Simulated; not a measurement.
# Dy2Cl2F4H4, PBE +U: a self-consistent calculation at fixed positions

Program: an electronic-structure code (development build), plane waves with its own PAW datasets. The cell is a known structure type with other elements put in, then strained and with its atoms displaced. It was generated, and needn't be a real material.

## Input

Lengths are in Å, energies in eV and positions fractional. Keys for the starting density, mixing and convergence are left out.

```yaml
crystal:
  lattice:
    - [6.18503, 0.023722, 0.000487]
    - [0.013963, 3.616716, -0.003003]
    - [-2.044232, -0.013025, 6.313835]
  atoms:
    - { symbol: Dy, position: [0.295286, 0.241631, 0.135462], spin: 5.0 }
    - { symbol: Dy, position: [0.721799, 0.759888, 0.900861], spin: 5.0 }
    - { symbol: Cl, position: [0.244823, 0.738669, 0.454024] }
    - { symbol: Cl, position: [0.772565, 0.227284, 0.585057] }
    - { symbol: F, position: [0.103239, 0.77585, 0.910315] }
    - { symbol: F, position: [0.914363, 0.248231, 0.09927] }
    - { symbol: H, position: [0.12559, 0.761242, 0.788025] }
    - { symbol: H, position: [0.8681, 0.255691, 0.223575] }
    - { symbol: F, position: [0.535989, 0.74785, 0.147911] }
    - { symbol: F, position: [0.448299, 0.267654, 0.833514] }
    - { symbol: H, position: [0.672179, 0.758562, 0.299749] }
    - { symbol: H, position: [0.34889, 0.250124, 0.71313] }
kpoints:
  mp_grid: { grid: [3, 5, 3], shift: [0.0, 0.0, 0.5] }
magnetization:
  spin_polarized: true
scf:
  occupations: { method: cold, width: 0.2261 }
hamiltonian:
  pseudopotentials: { kind: paw }
  xc: pbe
  hubbard:
    sites: [{ species: Dy, l: f, u_eff: 5.16 }]
    projectors: all-electron-ortho-atomic
basis:
  ecutwfc: 420
```

## Result

- Free energy: -26666.6204 eV per cell, -2222.2184 eV per atom (its zero depends on the PAW datasets)
- Energy extrapolated to zero smearing: -26666.6187 eV per cell
- Valence electrons: 86
- k-points at the start of the run: 23
- Spin: collinear
- Total spin moment of the cell: about 8.7 μB

Electrons near each atom are the smooth valence density's integral over a sphere (radii in Å: Dy 1.40, Cl 1.28, F 0.96, H 0.66). The spheres may overlap, only waves up to 11 Å⁻¹ are summed, and the values aren't ionic charges. The spin moments are the program's own, from other spheres that don't overlap.

| Atom | Electrons | Spin moment, μB |
|---|---|---|
| Dy 1 | 18.14 | 3.94 |
| Dy 2 | 18.17 | 3.93 |
| Cl 3 | 6.25 | 0.01 |
| Cl 4 | 6.25 | 0.01 |
| F 5 | 6.96 | 0.01 |
| F 6 | 6.92 | 0.00 |
| H 7 | 1.39 | 0.00 |
| H 8 | 1.07 | 0.00 |
| F 9 | 6.85 | 0.03 |
| F 10 | 6.96 | 0.01 |
| H 11 | 0.74 | 0.03 |
| H 12 | 1.46 | 0.00 |

Long-wave Fourier components of the smooth valence density, as its integral over the cell times exp(-iG·r), in electrons:

| h k l | d, Å | Re | Im |
|---|---|---|---|
| 0 0 1 | 6.314 | 32.7 | -1.65 |
| 1 0 0 | 5.884 | -8.33 | -0.53 |
| 1 0 -1 | 5.172 | 12.8 | 1.10 |
| 1 0 1 | 3.765 | -17.8 | 3.19 |
| 0 1 0 | 3.617 | 2.30 | 0.10 |
| 1 0 -2 | 3.226 | 19.1 | 3.00 |
| 0 0 2 | 3.157 | 5.41 | -2.38 |
| 0 1 -1 | 3.140 | 12.9 | 1.93 |
| 0 1 1 | 3.136 | -10.1 | 2.56 |
| 1 1 0 | 3.091 | -14.1 | 0.99 |
| 1 -1 0 | 3.072 | 16.3 | 0.19 |
| 2 0 -1 | 3.051 | -10.5 | 0.26 |
| 1 1 -1 | 2.974 | -8.83 | -3.96 |
| 1 -1 -1 | 2.954 | 12.0 | 0.51 |

This state isn't known to be the ground state. An open f shell has many self-consistent states, and a run often ends in a higher one.
